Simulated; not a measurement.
# Na2MgC2O6, a composed functional: a self-consistent calculation at fixed positions

Program: an electronic-structure code (development build), plane waves with its own PAW datasets. The cell is strained, with displaced atoms. It was generated, and needn't be a real material.

## Input

Lengths are in Å, energies in eV and positions fractional. Keys for the starting density, mixing and convergence are left out.

```yaml
crystal:
  lattice:
    - [5.105802, -0.044393, 0.020116]
    - [-2.591347, 4.402988, -0.013155]
    - [-2.543456, 1.4785, 5.567043]
  atoms:
    - { symbol: Na, position: [0.192404, 0.796598, 0.59383] }
    - { symbol: Na, position: [0.796667, 0.195344, 0.411888] }
    - { symbol: Mg, position: [0.991358, 0.001415, 0.996908] }
    - { symbol: C, position: [0.403013, 0.589878, 0.230947] }
    - { symbol: C, position: [0.593179, 0.406066, 0.769408] }
    - { symbol: O, position: [0.711562, 0.692319, 0.235251] }
    - { symbol: O, position: [0.316227, 0.78749, 0.231448] }
    - { symbol: O, position: [0.202119, 0.294901, 0.226887] }
    - { symbol: O, position: [0.306416, 0.316181, 0.766794] }
    - { symbol: O, position: [0.684587, 0.202732, 0.775071] }
    - { symbol: O, position: [0.78991, 0.695079, 0.772454] }
kpoints:
  mp_grid: { grid: [4, 4, 3], shift: [0.0, 0.5, 0.5] }
magnetization:
  spin_polarized: false
scf:
  occupations: { method: fermi_dirac, width: 0.0145 }
  lower_state_search: "off"
hamiltonian:
  pseudopotentials: { kind: paw }
  xc: { exchange: { b88: 0.4, rpw86: 0.6 }, correlation: lyp }
basis:
  ecutwfc: 420
```

## Result

- Free energy: -8864.2431 eV per cell, -805.8403 eV per atom (its zero depends on the PAW datasets)
- Energy extrapolated to zero smearing: -8864.2431 eV per cell
- Valence electrons: 72
- k-points at the start of the run: 24
- Spin: not polarised

Electrons near each atom are the smooth valence density's integral over a sphere (radii in Å: Na 1.40, Mg 1.40, C 1.06, O 0.95). The spheres may overlap, only waves up to 11 Å⁻¹ are summed, and the values aren't ionic charges.

| Atom | Electrons |
|---|---|
| Na 1 | 8.27 |
| Na 2 | 8.26 |
| Mg 3 | 9.41 |
| C 4 | 5.46 |
| C 5 | 5.77 |
| O 6 | 5.86 |
| O 7 | 5.95 |
| O 8 | 5.92 |
| O 9 | 5.98 |
| O 10 | 5.93 |
| O 11 | 5.97 |

Long-wave Fourier components of the smooth valence density, as the integral over the cell of the density times exp(-iG·r), in electrons:

| h k l | d, Å | Re | Im |
|---|---|---|---|
| 0 0 1 | 5.578 | 0.28 | 0.37 |
| 1 -1 -1 | 4.288 | 3.04 | 0.55 |
| 1 0 0 | 4.242 | 3.98 | 0.85 |
| 0 1 0 | 4.239 | 3.77 | 0.09 |
| 1 -1 0 | 3.938 | 6.71 | 0.36 |
| 0 1 1 | 3.879 | 7.76 | -0.51 |
| 1 0 -1 | 3.869 | 7.47 | 0.61 |
| 1 -1 -2 | 3.035 | -1.45 | 0.62 |
| 1 0 1 | 3.034 | -0.93 | 0.00 |
| 0 1 -1 | 3.027 | -0.97 | -0.11 |
| 0 0 2 | 2.789 | -16.4 | 0.50 |
| 1 -1 1 | 2.683 | 28.4 | 0.43 |
| 0 1 2 | 2.658 | 27.3 | -0.06 |
| 1 0 -2 | 2.651 | 28.5 | 1.20 |

This state isn't known to be the ground state.
